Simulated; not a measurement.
# SbCl6Rb2, r2SCAN: a self-consistent calculation at fixed positions

Program: an electronic-structure code (development build), plane waves with its own PAW datasets. The cell is strained, with displaced atoms. It was generated, and needn't be a real material.

## Input

Lengths are in Å, energies in eV and positions fractional. Keys for the starting density, mixing and convergence are left out.

```yaml
crystal:
  lattice:
    - [-0.006484, 4.880245, 4.998032]
    - [4.921355, -0.009868, 5.001417]
    - [4.937202, 4.899476, -0.025715]
  atoms:
    - { symbol: Sb, position: [0.006599, 0.018807, 0.989015] }
    - { symbol: Cl, position: [0.759849, 0.221197, 0.259299] }
    - { symbol: Cl, position: [0.21002, 0.762696, 0.248799] }
    - { symbol: Cl, position: [0.246475, 0.739824, 0.758492] }
    - { symbol: Cl, position: [0.761102, 0.228443, 0.778203] }
    - { symbol: Cl, position: [0.248884, 0.224403, 0.780592] }
    - { symbol: Cl, position: [0.780651, 0.74005, 0.239508] }
    - { symbol: Rb, position: [0.255983, 0.224111, 0.260515] }
    - { symbol: Rb, position: [0.736767, 0.768303, 0.735778] }
kpoints:
  mp_grid: { grid: [3, 3, 3], shift: [0.5, 0.0, 0.0] }
magnetization:
  spin_polarized: false
scf:
  occupations: { method: gaussian, width: 0.0228 }
  lower_state_search: "off"
hamiltonian:
  pseudopotentials: { kind: paw }
  xc: r2scan
basis:
  ecutwfc: 500
```

## Result

- Free energy: -19568.7262 eV per cell, -2174.3029 eV per atom (its zero depends on the PAW datasets)
- Energy extrapolated to zero smearing: -19568.7257 eV per cell
- Valence electrons: 75
- k-points at the start of the run: 14
- Spin: not polarised

Electrons near each atom are the smooth valence density's integral over a sphere (radii in Å: Sb 1.40, Cl 1.28, Rb 1.40). The spheres may overlap, only waves up to 11 Å⁻¹ are summed, and the values aren't ionic charges.

| Atom | Electrons |
|---|---|
| Sb 1 | 13.50 |
| Cl 2 | 6.31 |
| Cl 3 | 6.35 |
| Cl 4 | 6.24 |
| Cl 5 | 6.36 |
| Cl 6 | 6.35 |
| Cl 7 | 6.26 |
| Rb 8 | 7.45 |
| Rb 9 | 7.45 |

Long-wave Fourier components of the smooth valence density, as the integral over the cell of the density times exp(-iG·r), in electrons:

| h k l | d, Å | Re | Im |
|---|---|---|---|
| 0 0 1 | 5.734 | 13.8 | 0.54 |
| 0 1 0 | 5.710 | 16.7 | -0.99 |
| 1 0 0 | 5.705 | 15.0 | -0.45 |
| 1 1 1 | 5.695 | 14.4 | -0.92 |
| 1 1 0 | 5.013 | 9.77 | -0.26 |
| 0 1 1 | 4.933 | 9.78 | -1.85 |
| 1 0 1 | 4.895 | 10.2 | -2.70 |
| 1 0 -1 | 3.524 | 11.2 | 0.43 |
| 0 1 -1 | 3.512 | 11.1 | -2.63 |
| 1 2 1 | 3.508 | 10.9 | -2.74 |
| 2 1 1 | 3.492 | 11.6 | -0.11 |
| 1 1 2 | 3.478 | 11.2 | 0.09 |
| 1 -1 0 | 3.471 | 11.1 | -0.28 |
| 1 1 -1 | 3.021 | 8.06 | -2.07 |

This state isn't known to be the ground state.
